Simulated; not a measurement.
# SiLiGa, a composed functional: a self-consistent calculation at fixed positions

Program: an electronic-structure code (development build), plane waves with its own PAW datasets. The cell is disordered. It was generated, and needn't be a real material.

## Input

Lengths are in Å, energies in eV and positions fractional. Keys for the starting density, mixing and convergence are left out.

```yaml
crystal:
  lattice:
    - [3.962401, 0.081799, -1.097747]
    - [0.8803, 4.377129, -0.046284]
    - [0.609073, 0.417685, 3.448458]
  atoms:
    - { symbol: Si, position: [0.93487, 0.973186, 0.529849] }
    - { symbol: Li, position: [0.760057, 0.569971, 0.089752] }
    - { symbol: Ga, position: [0.344206, 0.349698, 0.605565] }
kpoints:
  mp_grid: { grid: [5, 4, 5], shift: [0.5, 0.5, 0.5] }
magnetization:
  spin_polarized: false
scf:
  occupations: { method: methfessel_paxton, width: 0.0121 }
  lower_state_search: "off"
hamiltonian:
  pseudopotentials: { kind: paw }
  xc: { exchange: r2scan, correlation: pbe }
basis:
  ecutwfc: 500
```

## Result

- Free energy: -4633.1904 eV per cell, -1544.3968 eV per atom (its zero depends on the PAW datasets)
- Energy extrapolated to zero smearing: -4633.1904 eV per cell
- Valence electrons: 20
- k-points at the start of the run: 50
- Spin: not polarised

Electrons near each atom are the smooth valence density's integral over a sphere (radii in Å: Si 1.40, Li 1.40, Ga 1.40). The spheres may overlap, only waves up to 11 Å⁻¹ are summed, and the values aren't ionic charges.

| Atom | Electrons |
|---|---|
| Si 1 | 2.95 |
| Li 2 | 2.65 |
| Ga 3 | 11.78 |

Long-wave Fourier components of the smooth valence density, as the integral over the cell of the density times exp(-iG·r), in electrons:

| h k l | d, Å | Re | Im |
|---|---|---|---|
| 0 1 0 | 4.304 | -6.08 | -7.32 |
| 1 0 0 | 3.987 | -3.87 | -5.67 |
| 0 0 1 | 3.464 | -7.51 | 5.23 |
| 1 1 0 | 3.328 | -3.11 | 7.97 |
| 0 1 1 | 2.945 | 6.70 | 4.04 |
| 1 0 -1 | 2.795 | -2.10 | 9.77 |
| 1 -1 0 | 2.640 | 9.59 | -1.16 |
| 0 1 -1 | 2.505 | -2.34 | 7.82 |
| 1 0 1 | 2.466 | 8.20 | 3.71 |
| 1 1 1 | 2.426 | -4.17 | -8.44 |
| 1 1 -1 | 2.374 | 6.58 | -5.94 |
| 1 -1 -1 | 2.315 | -4.84 | -6.03 |
| 0 2 0 | 2.152 | -1.30 | 5.72 |
| 1 2 0 | 2.105 | 8.03 | -1.11 |

This state isn't known to be the ground state.
